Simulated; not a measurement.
# F24Rb8Co4, r2SCAN: a self-consistent calculation at fixed positions

Program: an electronic-structure code (development build), plane waves with its own PAW datasets. The cell is a slab in vacuum. It was generated, and needn't be a real material.

## Input

Lengths are in Å, energies in eV and positions fractional. Keys for the starting density, mixing and convergence are left out.

```yaml
crystal:
  lattice:
    - [6.034366, 0.0, 0.0]
    - [2.993325, 5.143129, 0.0]
    - [0.0, 0.0, 27.777416]
  atoms:
    - { symbol: F, position: [0.309997, 0.310351, 0.054848] }
    - { symbol: F, position: [0.621077, 0.630747, 0.222349] }
    - { symbol: F, position: [0.96905, 0.948206, 0.397325] }
    - { symbol: F, position: [0.252103, 0.321516, 0.576641] }
    - { symbol: F, position: [0.036287, 0.439948, 0.120042] }
    - { symbol: F, position: [0.362365, 0.765817, 0.293754] }
    - { symbol: F, position: [0.67054, 0.14626, 0.471885] }
    - { symbol: F, position: [0.031731, 0.449698, 0.648718] }
    - { symbol: F, position: [0.036191, 0.036558, 0.123854] }
    - { symbol: F, position: [0.369843, 0.352148, 0.295511] }
    - { symbol: F, position: [0.690566, 0.726792, 0.474679] }
    - { symbol: F, position: [0.026161, 0.040067, 0.646585] }
    - { symbol: F, position: [0.288643, 0.91536, 0.051683] }
    - { symbol: F, position: [0.638834, 0.241111, 0.228653] }
    - { symbol: F, position: [0.942745, 0.591959, 0.401869] }
    - { symbol: F, position: [0.270052, 0.952633, 0.581685] }
    - { symbol: F, position: [0.423218, 0.048496, 0.121479] }
    - { symbol: F, position: [0.778668, 0.333837, 0.298799] }
    - { symbol: F, position: [0.084602, 0.688225, 0.473088] }
    - { symbol: F, position: [0.417585, 0.05213, 0.638877] }
    - { symbol: F, position: [0.922958, 0.306286, 0.052797] }
    - { symbol: F, position: [0.233161, 0.642409, 0.232926] }
    - { symbol: F, position: [0.54184, 0.969227, 0.399438] }
    - { symbol: F, position: [0.884063, 0.306329, 0.579839] }
    - { symbol: Rb, position: [0.487009, 0.481768, 0.12935] }
    - { symbol: Rb, position: [0.863543, 0.807945, 0.305756] }
    - { symbol: Rb, position: [0.162045, 0.17993, 0.482224] }
    - { symbol: Rb, position: [0.501388, 0.492301, 0.656003] }
    - { symbol: Rb, position: [0.813069, 0.835825, 0.042743] }
    - { symbol: Rb, position: [0.176229, 0.148767, 0.218063] }
    - { symbol: Rb, position: [0.517293, 0.49958, 0.386498] }
    - { symbol: Rb, position: [0.850301, 0.847352, 0.56275] }
    - { symbol: Co, position: [0.174457, 0.14526, 0.084759] }
    - { symbol: Co, position: [0.496371, 0.473598, 0.259871] }
    - { symbol: Co, position: [0.822545, 0.877027, 0.434248] }
    - { symbol: Co, position: [0.151381, 0.176568, 0.611642] }
kpoints:
  mp_grid: { grid: [4, 4, 1], shift: [0.5, 0.0, 0.0] }
magnetization:
  spin_polarized: false
scf:
  occupations: { method: fermi_dirac, width: 0.0661 }
  lower_state_search: "off"
hamiltonian:
  pseudopotentials: { kind: paw }
  xc: r2scan
basis:
  ecutwfc: 500
```

## Result

- Free energy: -66192.2894 eV per cell, -1838.6747 eV per atom (its zero depends on the PAW datasets)
- Energy extrapolated to zero smearing: -66191.9729 eV per cell
- Valence electrons: 308
- k-points at the start of the run: 8
- Spin: not polarised

Electrons near each atom are the smooth valence density's integral over a sphere (radii in Å: F 0.96, Rb 1.40, Co 1.39). The spheres may overlap, only waves up to 11 Å⁻¹ are summed, and the values aren't ionic charges.

| Atom | Electrons |
|---|---|
| F 1 | 6.77 |
| F 2 | 6.75 |
| F 3 | 6.93 |
| F 4 | 6.89 |
| F 5 | 6.76 |
| F 6 | 6.77 |
| F 7 | 6.77 |
| F 8 | 6.78 |
| F 9 | 6.81 |
| F 10 | 6.86 |
| F 11 | 6.73 |
| F 12 | 6.83 |
| F 13 | 7.01 |
| F 14 | 7.03 |
| F 15 | 6.78 |
| F 16 | 7.21 |
| F 17 | 6.84 |
| F 18 | 6.74 |
| F 19 | 6.75 |
| F 20 | 6.92 |
| F 21 | 6.89 |
| F 22 | 6.91 |
| F 23 | 6.73 |
| F 24 | 6.86 |
| Rb 25 | 7.47 |
| Rb 26 | 7.47 |
| Rb 27 | 7.46 |
| Rb 28 | 7.45 |
| Rb 29 | 7.44 |
| Rb 30 | 7.47 |
| Rb 31 | 7.46 |
| Rb 32 | 7.46 |
| Co 33 | 22.00 |
| Co 34 | 21.90 |
| Co 35 | 20.30 |
| Co 36 | 23.62 |

Long-wave Fourier components of the smooth valence density, as its integral over the cell times exp(-iG·r), in electrons:

| h k l | d, Å | Re | Im |
|---|---|---|---|
| 0 0 1 | 27.777 | -67.3 | -94.8 |
| 0 0 2 | 13.889 | 22.4 | -70.1 |
| 0 0 3 | 9.259 | 19.6 | -3.89 |
| 0 0 4 | 6.944 | -29.4 | -25.1 |
| 0 0 5 | 5.556 | 2.42 | -91.5 |
| 1 0 0 | 5.215 | 15.1 | -23.2 |
| 1 1 0 | 5.194 | -9.78 | -16.1 |
| 0 1 0 | 5.143 | 15.7 | -29.6 |
| 1 0 1 | 5.126 | -2.91 | 0.64 |
| 1 0 -1 | 5.126 | -21.7 | -50.5 |
| 1 1 1 | 5.106 | 22.7 | -48.9 |
| 1 1 -1 | 5.106 | -7.84 | 0.30 |
| 0 1 1 | 5.057 | 0.19 | 0.78 |
| 0 1 -1 | 5.057 | -19.9 | -35.8 |

This state isn't known to be the ground state.
